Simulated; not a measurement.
# Yb2Ni2Pt4, r2SCAN: a self-consistent calculation at fixed positions

Program: an electronic-structure code (development build), plane waves with its own PAW datasets. The cell is a known structure type with other elements put in, at an estimated volume. It was generated, and needn't be a real material.

## Input

Lengths are in Å, energies in eV and positions fractional. Keys for the starting density, mixing and convergence are left out.

```yaml
crystal:
  lattice:
    - [4.09626117, 0.0, 0.0]
    - [2.04813058, -5.01310939, 0.0]
    - [0.0, 0.0, -6.91868897]
  atoms:
    - { symbol: Yb, position: [0.4359, 0.1282, 0.75] }
    - { symbol: Yb, position: [0.5641, 0.8718, 0.25] }
    - { symbol: Ni, position: [0.7144, 0.5712, 0.75] }
    - { symbol: Ni, position: [0.2856, 0.4288, 0.25] }
    - { symbol: Pt, position: [0.151, 0.698, 0.946] }
    - { symbol: Pt, position: [0.849, 0.302, 0.446] }
    - { symbol: Pt, position: [0.849, 0.302, 0.054] }
    - { symbol: Pt, position: [0.151, 0.698, 0.554] }
kpoints:
  mp_grid: { grid: [5, 4, 3], shift: [0.0, 0.0, 0.5] }
magnetization:
  spin_polarized: false
scf:
  occupations: { method: gaussian, width: 0.0386 }
  lower_state_search: standard
hamiltonian:
  pseudopotentials: { kind: paw }
  xc: r2scan
basis:
  ecutwfc: 500
```

## Result

- Free energy: -89454.1446 eV per cell, -11181.7681 eV per atom (its zero depends on the PAW datasets)
- Energy extrapolated to zero smearing: -89454.1388 eV per cell
- Valence electrons: 156
- k-points at the start of the run: 22
- Spin: not polarised

Electrons near each atom are the smooth valence density's integral over a sphere (radii in Å: Yb 1.40, Ni 1.38, Pt 1.40). The spheres may overlap, only waves up to 11 Å⁻¹ are summed, and the values aren't ionic charges.

| Atom | Electrons |
|---|---|
| Yb 1 | 22.03 |
| Yb 2 | 22.03 |
| Ni 3 | 17.92 |
| Ni 4 | 17.92 |
| Pt 5 | 17.07 |
| Pt 6 | 17.07 |
| Pt 7 | 17.07 |
| Pt 8 | 17.07 |

Long-wave Fourier components of the smooth valence density, as its integral over the cell times exp(-iG·r), in electrons:

| h k l | d, Å | Re | Im |
|---|---|---|---|
| 0 1 0 | 5.013 | -19.9 | 0.00 |
| 0 1 1 | 4.059 | -2.87 | 0.00 |
| 0 1 -1 | 4.059 | 2.87 | 0.00 |
| 1 0 0 | 3.792 | -10.2 | 0.00 |
| 1 1 0 | 3.792 | -10.2 | 0.00 |
| 0 0 2 | 3.459 | -26.3 | 0.00 |
| 1 0 1 | 3.325 | -1.34 | 0.00 |
| 1 0 -1 | 3.325 | 1.34 | 0.00 |
| 1 1 1 | 3.325 | 1.34 | 0.00 |
| 1 1 -1 | 3.325 | -1.34 | 0.00 |
| 0 1 2 | 2.847 | -8.42 | 0.00 |
| 0 1 -2 | 2.847 | -8.42 | 0.00 |
| 1 2 0 | 2.590 | -30.4 | 0.00 |
| 1 -1 0 | 2.590 | -30.5 | 0.00 |

This state isn't known to be the ground state.
